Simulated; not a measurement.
# B2Os3Lu, r2SCAN: a self-consistent calculation at fixed positions

Program: an electronic-structure code (development build), plane waves with its own PAW datasets. The cell is strained, with displaced atoms. It was generated, and needn't be a real material.

## Input

Lengths are in Å, energies in eV and positions fractional. Keys for the starting density, mixing and convergence are left out.

```yaml
crystal:
  lattice:
    - [5.576754, -0.168978, -0.026917]
    - [-2.934716, 4.666614, 0.002308]
    - [-0.015119, -0.007232, 3.137819]
  atoms:
    - { symbol: B, position: [0.312026, 0.646743, 0.014096] }
    - { symbol: B, position: [0.657609, 0.337206, 0.979854] }
    - { symbol: Os, position: [0.516097, 0.031299, 0.543895] }
    - { symbol: Os, position: [0.503173, 0.497369, 0.499487] }
    - { symbol: Os, position: [0.993994, 0.511681, 0.517367] }
    - { symbol: Lu, position: [0.009209, 0.004398, 0.005504] }
kpoints:
  mp_grid: { grid: [4, 4, 6], shift: [0.5, 0.5, 0.0] }
magnetization:
  spin_polarized: false
scf:
  occupations: { method: fermi_dirac }
  lower_state_search: "off"
hamiltonian:
  pseudopotentials: { kind: paw }
  xc: r2scan
basis:
  ecutwfc: 500
```

## Result

- Free energy: -49251.0321 eV per cell, -8208.5054 eV per atom (its zero depends on the PAW datasets)
- Energy extrapolated to zero smearing: -49250.9757 eV per cell
- Valence electrons: 79
- k-points at the start of the run: 48
- Spin: not polarised

Electrons near each atom are the smooth valence density's integral over a sphere (radii in Å: B 1.15, Os 1.40, Lu 1.40). The spheres may overlap, only waves up to 11 Å⁻¹ are summed, and the values aren't ionic charges.

| Atom | Electrons |
|---|---|
| B 1 | 3.10 |
| B 2 | 3.54 |
| Os 3 | 15.34 |
| Os 4 | 15.20 |
| Os 5 | 15.34 |
| Lu 6 | 22.93 |

Long-wave Fourier components of the smooth valence density, as its integral over the cell times exp(-iG·r), in electrons:

| h k l | d, Å | Re | Im |
|---|---|---|---|
| 1 -1 0 | 4.894 | 6.51 | -3.87 |
| 1 0 0 | 4.631 | 6.43 | 0.58 |
| 0 1 0 | 4.575 | 5.80 | -2.44 |
| 0 0 1 | 3.138 | -7.59 | 3.10 |
| 2 -1 0 | 2.784 | 10.3 | -1.91 |
| 1 -2 0 | 2.748 | 10.4 | -0.56 |
| 1 -1 -1 | 2.648 | 21.7 | 5.00 |
| 1 -1 1 | 2.634 | 22.7 | -2.27 |
| 1 0 -1 | 2.611 | 22.6 | -0.37 |
| 1 1 0 | 2.608 | 10.1 | 1.59 |
| 0 1 -1 | 2.594 | 21.9 | -0.18 |
| 1 0 1 | 2.585 | 21.4 | -3.99 |
| 0 1 1 | 2.582 | 22.9 | 1.22 |
| 2 -2 0 | 2.447 | 34.9 | 1.41 |

This state isn't known to be the ground state.
